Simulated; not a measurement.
# Al3F9, r2SCAN: a self-consistent calculation at fixed positions

Program: an electronic-structure code (development build), plane waves with its own PAW datasets. The cell is disordered. It was generated, and needn't be a real material.

## Input

Lengths are in Å, energies in eV and positions fractional. Keys for the starting density, mixing and convergence are left out.

```yaml
crystal:
  lattice:
    - [6.612849, 0.02466, 0.367256]
    - [-0.195905, 4.153868, 0.446498]
    - [-0.468981, 0.279571, 5.486131]
  atoms:
    - { symbol: Al, position: [0.482488, 0.464495, 0.056751] }
    - { symbol: Al, position: [0.479883, 0.2216, 0.589982] }
    - { symbol: Al, position: [0.830759, 0.939692, 0.914609] }
    - { symbol: F, position: [0.105179, 0.447144, 0.121491] }
    - { symbol: F, position: [0.133404, 0.098362, 0.417587] }
    - { symbol: F, position: [0.266759, 0.715253, 0.702108] }
    - { symbol: F, position: [0.267521, 0.70426, 0.342388] }
    - { symbol: F, position: [0.825829, 0.31802, 0.245322] }
    - { symbol: F, position: [0.045119, 0.396175, 0.643367] }
    - { symbol: F, position: [0.206924, 0.918437, 0.996651] }
    - { symbol: F, position: [0.60176, 0.80216, 0.365774] }
    - { symbol: F, position: [0.954339, 0.719483, 0.35226] }
kpoints:
  mp_grid: { grid: [3, 4, 4], shift: [0.5, 0.5, 0.0] }
magnetization:
  spin_polarized: false
scf:
  occupations: { method: fermi_dirac }
  lower_state_search: "off"
hamiltonian:
  pseudopotentials: { kind: paw }
  xc: r2scan
basis:
  ecutwfc: 500
```

## Result

- Free energy: -8886.0429 eV per cell, -740.5036 eV per atom (its zero depends on the PAW datasets)
- Energy extrapolated to zero smearing: -8885.8666 eV per cell
- Valence electrons: 72
- k-points at the start of the run: 24
- Spin: not polarised

Electrons near each atom are the smooth valence density's integral over a sphere (radii in Å: Al 1.40, F 0.96). The spheres may overlap, only waves up to 11 Å⁻¹ are summed, and the values aren't ionic charges.

| Atom | Electrons |
|---|---|
| Al 1 | 1.39 |
| Al 2 | 1.33 |
| Al 3 | 1.26 |
| F 4 | 6.53 |
| F 5 | 6.47 |
| F 6 | 6.56 |
| F 7 | 6.53 |
| F 8 | 6.56 |
| F 9 | 6.51 |
| F 10 | 6.56 |
| F 11 | 6.63 |
| F 12 | 6.48 |

Long-wave Fourier components of the smooth valence density, as the integral over the cell of the density times exp(-iG·r), in electrons:

| h k l | d, Å | Re | Im |
|---|---|---|---|
| 1 0 0 | 6.617 | 17.8 | -17.5 |
| 0 0 1 | 5.440 | -10.6 | -17.2 |
| 1 0 -1 | 4.252 | -8.10 | 3.51 |
| 1 0 1 | 4.154 | 5.18 | -5.79 |
| 0 1 0 | 4.126 | -5.04 | 11.0 |
| 0 1 1 | 3.574 | 2.92 | -4.40 |
| 1 -1 0 | 3.554 | -15.7 | 6.68 |
| 1 1 0 | 3.450 | 1.78 | -9.93 |
| 2 0 0 | 3.308 | -6.69 | -12.1 |
| 1 -1 -1 | 3.204 | -2.00 | -5.15 |
| 1 1 1 | 3.088 | 0.47 | 3.69 |
| 0 1 -1 | 3.061 | -2.10 | -5.16 |
| 2 0 -1 | 2.857 | -4.37 | -0.02 |
| 2 0 1 | 2.797 | -6.35 | 1.18 |

This state isn't known to be the ground state.
